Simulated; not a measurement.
# Y3Ga3Mg2, PBEsol: a self-consistent calculation at fixed positions

Program: an electronic-structure code (development build), plane waves with its own PAW datasets. The cell is a crystal's, with a point defect. It was generated, and needn't be a real material.

## Input

Lengths are in Å, energies in eV and positions fractional. Keys for the starting density, mixing and convergence are left out.

```yaml
crystal:
  lattice:
    - [3.631687, 6.310085, -0.038168]
    - [-3.792223, 6.402771, 0.001468]
    - [-0.024105, -0.012886, 4.377545]
  atoms:
    - { symbol: "Y", position: [0.561714, 0.425408, 0.50954] }
    - { symbol: "Y", position: [0.429686, 0.000311, 0.51742] }
    - { symbol: "Y", position: [0.998416, 0.571188, 0.496055] }
    - { symbol: Ga, position: [0.32709, 0.332469, 0.983262] }
    - { symbol: Ga, position: [0.658847, 0.665053, 0.989329] }
    - { symbol: Ga, position: [0.007661, 0.9948, 0.494988] }
    - { symbol: Mg, position: [0.252334, 0.746939, 0.985635] }
    - { symbol: Mg, position: [0.749634, 0.990698, 0.006344] }
kpoints:
  mp_grid: { grid: [3, 3, 4], shift: [0.5, 0.5, 0.0] }
magnetization:
  spin_polarized: false
scf:
  occupations: { method: fermi_dirac, width: 0.1261 }
  lower_state_search: "off"
hamiltonian:
  pseudopotentials: { kind: paw }
  xc: pbesol
basis:
  ecutwfc: 420
```

## Result

- Free energy: -26441.6424 eV per cell, -3305.2053 eV per atom (its zero depends on the PAW datasets)
- Energy extrapolated to zero smearing: -26441.4880 eV per cell
- Valence electrons: 92
- k-points at the start of the run: 19
- Spin: not polarised

Electrons near each atom are the smooth valence density's integral over a sphere (radii in Å: Y 1.40, Ga 1.40, Mg 1.40). The spheres may overlap, only waves up to 11 Å⁻¹ are summed, and the values aren't ionic charges.

| Atom | Electrons |
|---|---|
| Y 1 | 8.82 |
| Y 2 | 8.82 |
| Y 3 | 8.79 |
| Ga 4 | 12.06 |
| Ga 5 | 12.07 |
| Ga 6 | 11.91 |
| Mg 7 | 8.98 |
| Mg 8 | 8.95 |

Long-wave Fourier components of the smooth valence density, as its integral over the cell times exp(-iG·r), in electrons:

| h k l | d, Å | Re | Im |
|---|---|---|---|
| 0 1 0 | 6.481 | 1.59 | 9.67 |
| 1 1 0 | 6.355 | 1.29 | 8.91 |
| 1 0 0 | 6.340 | -7.74 | -1.46 |
| 0 0 1 | 4.377 | 5.22 | 3.03 |
| 1 2 0 | 3.720 | 22.0 | 5.68 |
| 1 -1 0 | 3.711 | 15.8 | -2.47 |
| 2 1 0 | 3.640 | 14.6 | 2.44 |
| 0 1 1 | 3.638 | -7.59 | 6.76 |
| 1 0 -1 | 3.623 | -16.4 | 2.68 |
| 0 1 -1 | 3.616 | -7.40 | 8.76 |
| 1 1 -1 | 3.615 | -7.88 | 7.27 |
| 1 1 1 | 3.595 | -7.19 | 6.09 |
| 1 0 1 | 3.582 | -13.3 | -1.97 |
| 0 2 0 | 3.240 | 12.4 | 1.12 |

This state isn't known to be the ground state.
